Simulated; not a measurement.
# F6SnFe, PBE: a self-consistent calculation at fixed positions

Program: an electronic-structure code (development build), plane waves with its own PAW datasets. The cell is a crystal's, with a point defect. It was generated, and needn't be a real material.

## Input

Lengths are in Å, energies in eV and positions fractional. Keys for the starting density, mixing and convergence are left out.

```yaml
crystal:
  lattice:
    - [5.329178, 0.033626, -0.000222]
    - [-2.635468, 4.557348, 0.141248]
    - [-2.655079, 1.65287, 4.817571]
  atoms:
    - { symbol: F, position: [0.40337, 0.979657, 0.239467] }
    - { symbol: F, position: [0.016886, 0.191675, 0.250588] }
    - { symbol: F, position: [0.809134, 0.588306, 0.240099] }
    - { symbol: F, position: [0.580834, 0.021624, 0.75669] }
    - { symbol: Sn, position: [0.982121, 0.80604, 0.746827] }
    - { symbol: F, position: [0.194388, 0.426539, 0.75536] }
    - { symbol: Fe, position: [0.501206, 0.488032, 0.505932] }
    - { symbol: F, position: [0.998822, 0.999557, 0.990842] }
kpoints:
  mp_grid: { grid: [4, 4, 4], shift: [0.0, 0.5, 0.5] }
magnetization:
  spin_polarized: false
scf:
  occupations: { method: fermi_dirac }
  lower_state_search: "off"
hamiltonian:
  pseudopotentials: { kind: paw }
  xc: pbe
basis:
  ecutwfc: 420
```

## Result

- Free energy: -15342.4703 eV per cell, -1917.8088 eV per atom (its zero depends on the PAW datasets)
- Energy extrapolated to zero smearing: -15342.2735 eV per cell
- Valence electrons: 72
- k-points at the start of the run: 32
- Spin: not polarised

Electrons near each atom are the smooth valence density's integral over a sphere (radii in Å: F 0.96, Sn 1.40, Fe 1.40). The spheres may overlap, only waves up to 11 Å⁻¹ are summed, and the values aren't ionic charges.

| Atom | Electrons |
|---|---|
| F 1 | 6.49 |
| F 2 | 6.54 |
| F 3 | 6.49 |
| F 4 | 6.53 |
| Sn 5 | 11.88 |
| F 6 | 6.52 |
| Fe 7 | 14.82 |
| F 8 | 6.54 |

Long-wave Fourier components of the smooth valence density, as its integral over the cell times exp(-iG·r), in electrons:

| h k l | d, Å | Re | Im |
|---|---|---|---|
| 0 0 1 | 4.764 | -6.25 | 5.03 |
| 1 0 0 | 4.443 | 3.11 | 0.23 |
| 1 -1 -1 | 4.400 | -4.79 | -0.82 |
| 0 1 0 | 4.276 | 0.21 | 3.12 |
| 0 1 1 | 3.960 | 11.4 | 1.40 |
| 1 0 -1 | 3.832 | 14.7 | -2.82 |
| 1 -1 0 | 3.801 | 16.2 | -4.64 |
| 1 0 1 | 2.871 | 18.3 | 1.81 |
| 1 -1 -2 | 2.860 | 20.2 | 1.95 |
| 0 1 -1 | 2.734 | 21.4 | 0.42 |
| 2 -1 -1 | 2.664 | -0.35 | -2.84 |
| 1 1 0 | 2.658 | 2.85 | 2.89 |
| 1 -2 -1 | 2.630 | 0.63 | -0.25 |
| 0 1 2 | 2.493 | -9.55 | -1.57 |

This state isn't known to be the ground state.
